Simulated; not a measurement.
# Cd2Ir4Se8, PBE: a self-consistent calculation at fixed positions

Program: an electronic-structure code (development build), plane waves with its own PAW datasets. The cell is a known structure type with other elements put in, then strained and with its atoms displaced. It was generated, and needn't be a real material.

## Input

Lengths are in Å, energies in eV and positions fractional. Keys for the starting density, mixing and convergence are left out.

```yaml
crystal:
  lattice:
    - [0.0553, 5.20282, 5.198155]
    - [5.256555, 0.075929, 5.177526]
    - [5.245864, 5.1715, 0.08662]
  atoms:
    - { symbol: Cd, position: [0.99528, 0.995311, 0.99455] }
    - { symbol: Cd, position: [0.261462, 0.232447, 0.247729] }
    - { symbol: Ir, position: [0.61891, 0.644807, 0.624339] }
    - { symbol: Ir, position: [0.142769, 0.629453, 0.604584] }
    - { symbol: Ir, position: [0.621896, 0.658281, 0.101229] }
    - { symbol: Ir, position: [0.626224, 0.123386, 0.638666] }
    - { symbol: Se, position: [0.360763, 0.386468, 0.383028] }
    - { symbol: Se, position: [0.398651, 0.877291, 0.866668] }
    - { symbol: Se, position: [0.392642, 0.388307, 0.839563] }
    - { symbol: Se, position: [0.869082, 0.394168, 0.86394] }
    - { symbol: Se, position: [0.840477, 0.382289, 0.395809] }
    - { symbol: Se, position: [0.844074, 0.852884, 0.884096] }
    - { symbol: Se, position: [0.363761, 0.845357, 0.393588] }
    - { symbol: Se, position: [0.852479, 0.884408, 0.385153] }
kpoints:
  mp_grid: { grid: [3, 3, 3], shift: [0.5, 0.5, 0.0] }
magnetization:
  spin_polarized: false
scf:
  occupations: { method: fermi_dirac }
  lower_state_search: "off"
hamiltonian:
  pseudopotentials: { kind: paw }
  xc: pbe
basis:
  ecutwfc: 420
```

## Result

- Free energy: -108002.3068 eV per cell, -7714.4505 eV per atom (its zero depends on the PAW datasets)
- Energy extrapolated to zero smearing: -108002.2788 eV per cell
- Valence electrons: 236
- k-points at the start of the run: 14
- Spin: not polarised

Electrons near each atom are the smooth valence density's integral over a sphere (radii in Å: Cd 1.40, Ir 1.40, Se 1.40). The spheres may overlap, only waves up to 11 Å⁻¹ are summed, and the values aren't ionic charges.

| Atom | Electrons |
|---|---|
| Cd 1 | 19.26 |
| Cd 2 | 19.25 |
| Ir 3 | 16.14 |
| Ir 4 | 16.19 |
| Ir 5 | 16.33 |
| Ir 6 | 16.19 |
| Se 7 | 15.26 |
| Se 8 | 15.49 |
| Se 9 | 15.36 |
| Se 10 | 15.26 |
| Se 11 | 15.23 |
| Se 12 | 15.70 |
| Se 13 | 15.59 |
| Se 14 | 15.35 |

Long-wave Fourier components of the smooth valence density, as its integral over the cell times exp(-iG·r), in electrons:

| h k l | d, Å | Re | Im |
|---|---|---|---|
| 1 1 1 | 6.056 | -10.4 | -7.60 |
| 1 0 0 | 5.971 | -13.3 | 8.63 |
| 0 1 0 | 5.938 | -2.90 | 12.7 |
| 0 0 1 | 5.922 | -8.39 | 11.1 |
| 0 1 1 | 5.223 | 4.66 | -1.01 |
| 1 0 1 | 5.148 | -4.11 | 1.96 |
| 1 1 0 | 5.143 | -2.71 | 0.34 |
| 1 2 1 | 3.688 | 31.5 | -4.49 |
| 1 1 2 | 3.682 | 30.5 | -3.03 |
| 2 1 1 | 3.677 | 31.7 | -0.24 |
| 1 -1 0 | 3.651 | 29.7 | 5.74 |
| 1 0 -1 | 3.642 | 31.5 | 10.6 |
| 0 1 -1 | 3.602 | 31.3 | 5.57 |
| 1 2 2 | 3.166 | 26.1 | -29.1 |

This state isn't known to be the ground state.
